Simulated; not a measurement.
# BCu2, PBE: a self-consistent calculation at fixed positions

Program: an electronic-structure code (development build), plane waves with its own PAW datasets. The cell is a known structure type with other elements put in, then strained and with its atoms displaced. It was generated, and needn't be a real material.

## Input

Lengths are in Å, energies in eV and positions fractional. Keys for the starting density, mixing and convergence are left out.

```yaml
crystal:
  lattice:
    - [1.845792, 3.20702, 0.002658]
    - [-1.869442, 3.220674, -0.015502]
    - [0.014372, -0.005869, 2.934127]
  atoms:
    - { symbol: B, position: [0.016251, 0.987229, 0.971486] }
    - { symbol: Cu, position: [0.357463, 0.321881, 0.53951] }
    - { symbol: Cu, position: [0.675973, 0.638184, 0.395358] }
kpoints:
  mp_grid: { grid: [6, 6, 6], shift: [0.0, 0.0, 0.0] }
magnetization:
  spin_polarized: false
scf:
  occupations: { method: fermi_dirac }
  lower_state_search: "off"
hamiltonian:
  pseudopotentials: { kind: paw }
  xc: pbe
basis:
  ecutwfc: 420
```

## Result

- Free energy: -13402.7961 eV per cell, -4467.5987 eV per atom (its zero depends on the PAW datasets)
- Energy extrapolated to zero smearing: -13402.7705 eV per cell
- Valence electrons: 41
- k-points at the start of the run: 112
- Spin: not polarised

Electrons near each atom are the smooth valence density's integral over a sphere (radii in Å: B 1.15, Cu 1.40). The spheres may overlap, only waves up to 11 Å⁻¹ are summed, and the values aren't ionic charges.

| Atom | Electrons |
|---|---|
| B 1 | 2.30 |
| Cu 2 | 18.91 |
| Cu 3 | 18.91 |

Long-wave Fourier components of the smooth valence density, as its integral over the cell times exp(-iG·r), in electrons:

| h k l | d, Å | Re | Im |
|---|---|---|---|
| 0 1 0 | 3.227 | -14.8 | -1.94 |
| 1 1 0 | 3.214 | -10.9 | -0.28 |
| 1 0 0 | 3.206 | -14.7 | 1.55 |
| 0 0 1 | 2.934 | -24.1 | -5.04 |
| 0 1 -1 | 2.182 | 3.56 | -0.29 |
| 1 0 1 | 2.171 | 21.0 | 2.09 |
| 1 1 -1 | 2.171 | 18.7 | -3.50 |
| 1 1 1 | 2.163 | -0.17 | -0.08 |
| 0 1 1 | 2.160 | 20.0 | 6.81 |
| 1 0 -1 | 2.158 | 3.20 | -1.01 |
| 1 2 0 | 1.862 | 21.1 | 3.08 |
| 1 -1 0 | 1.857 | 21.0 | -4.92 |
| 2 1 0 | 1.850 | 21.2 | -1.80 |
| 0 2 0 | 1.613 | -7.22 | -1.86 |

This state isn't known to be the ground state.
